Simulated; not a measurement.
# Sn4Se4Pd6, PBE: a self-consistent calculation at fixed positions

Program: an electronic-structure code (development build), plane waves with its own PAW datasets. The cell is a known structure type with other elements put in, then strained and with its atoms displaced. It was generated, and needn't be a real material.

## Input

Lengths are in Å, energies in eV and positions fractional. Keys for the starting density, mixing and convergence are left out.

```yaml
crystal:
  lattice:
    - [8.377859, 0.038712, 0.278191]
    - [0.026733, 5.634789, -0.144429]
    - [0.204375, -0.153652, 6.227826]
  atoms:
    - { symbol: Sn, position: [0.245916, 0.741107, 0.802378] }
    - { symbol: Sn, position: [0.748529, 0.238959, 0.196941] }
    - { symbol: Sn, position: [0.244454, 0.253761, 0.262033] }
    - { symbol: Sn, position: [0.740943, 0.754636, 0.740942] }
    - { symbol: Se, position: [0.958936, 0.244526, 0.665948] }
    - { symbol: Se, position: [0.55314, 0.245565, 0.6732] }
    - { symbol: Se, position: [0.453568, 0.755644, 0.350576] }
    - { symbol: Se, position: [0.038709, 0.734191, 0.346988] }
    - { symbol: Pd, position: [0.244553, 0.248177, 0.767217] }
    - { symbol: Pd, position: [0.752607, 0.748379, 0.220434] }
    - { symbol: Pd, position: [0.998618, 0.999161, 0.996359] }
    - { symbol: Pd, position: [0.507813, 0.499022, 0.006954] }
    - { symbol: Pd, position: [0.497259, 0.00299, 0.004732] }
    - { symbol: Pd, position: [0.002867, 0.498598, 0.994569] }
kpoints:
  mp_grid: { grid: [2, 3, 3], shift: [0.0, 0.0, 0.0] }
magnetization:
  spin_polarized: false
scf:
  occupations: { method: fermi_dirac }
  lower_state_search: "off"
hamiltonian:
  pseudopotentials: { kind: paw }
  xc: pbe
basis:
  ecutwfc: 420
```

## Result

- Free energy: -87815.4729 eV per cell, -6272.5338 eV per atom (its zero depends on the PAW datasets)
- Energy extrapolated to zero smearing: -87815.4037 eV per cell
- Valence electrons: 228
- k-points at the start of the run: 10
- Spin: not polarised

Electrons near each atom are the smooth valence density's integral over a sphere (radii in Å: Sn 1.40, Se 1.40, Pd 1.40). The spheres may overlap, only waves up to 11 Å⁻¹ are summed, and the values aren't ionic charges.

| Atom | Electrons |
|---|---|
| Sn 1 | 12.18 |
| Sn 2 | 12.19 |
| Sn 3 | 12.02 |
| Sn 4 | 12.05 |
| Se 5 | 14.98 |
| Se 6 | 14.99 |
| Se 7 | 14.94 |
| Se 8 | 14.91 |
| Pd 9 | 17.34 |
| Pd 10 | 17.34 |
| Pd 11 | 17.38 |
| Pd 12 | 17.41 |
| Pd 13 | 17.37 |
| Pd 14 | 17.46 |

Long-wave Fourier components of the smooth valence density, as its integral over the cell times exp(-iG·r), in electrons:

| h k l | d, Å | Re | Im |
|---|---|---|---|
| 1 0 0 | 8.364 | 1.33 | 1.20 |
| 0 0 1 | 6.212 | 44.6 | 1.71 |
| 0 1 0 | 5.629 | 0.22 | -0.49 |
| 1 0 1 | 5.153 | 15.9 | 3.45 |
| 1 0 -1 | 4.836 | -16.3 | 0.86 |
| 1 1 0 | 4.696 | -16.7 | 0.70 |
| 1 -1 0 | 4.645 | 13.2 | 2.14 |
| 0 1 -1 | 4.281 | -32.0 | -2.70 |
| 2 0 0 | 4.182 | 31.2 | -4.80 |
| 0 1 1 | 4.070 | 31.8 | -0.60 |
| 1 -1 1 | 3.869 | 3.55 | -1.47 |
| 1 1 -1 | 3.755 | -3.76 | -1.10 |
| 1 1 1 | 3.737 | -1.87 | 2.65 |
| 1 -1 -1 | 3.587 | 5.43 | -1.73 |

This state isn't known to be the ground state.
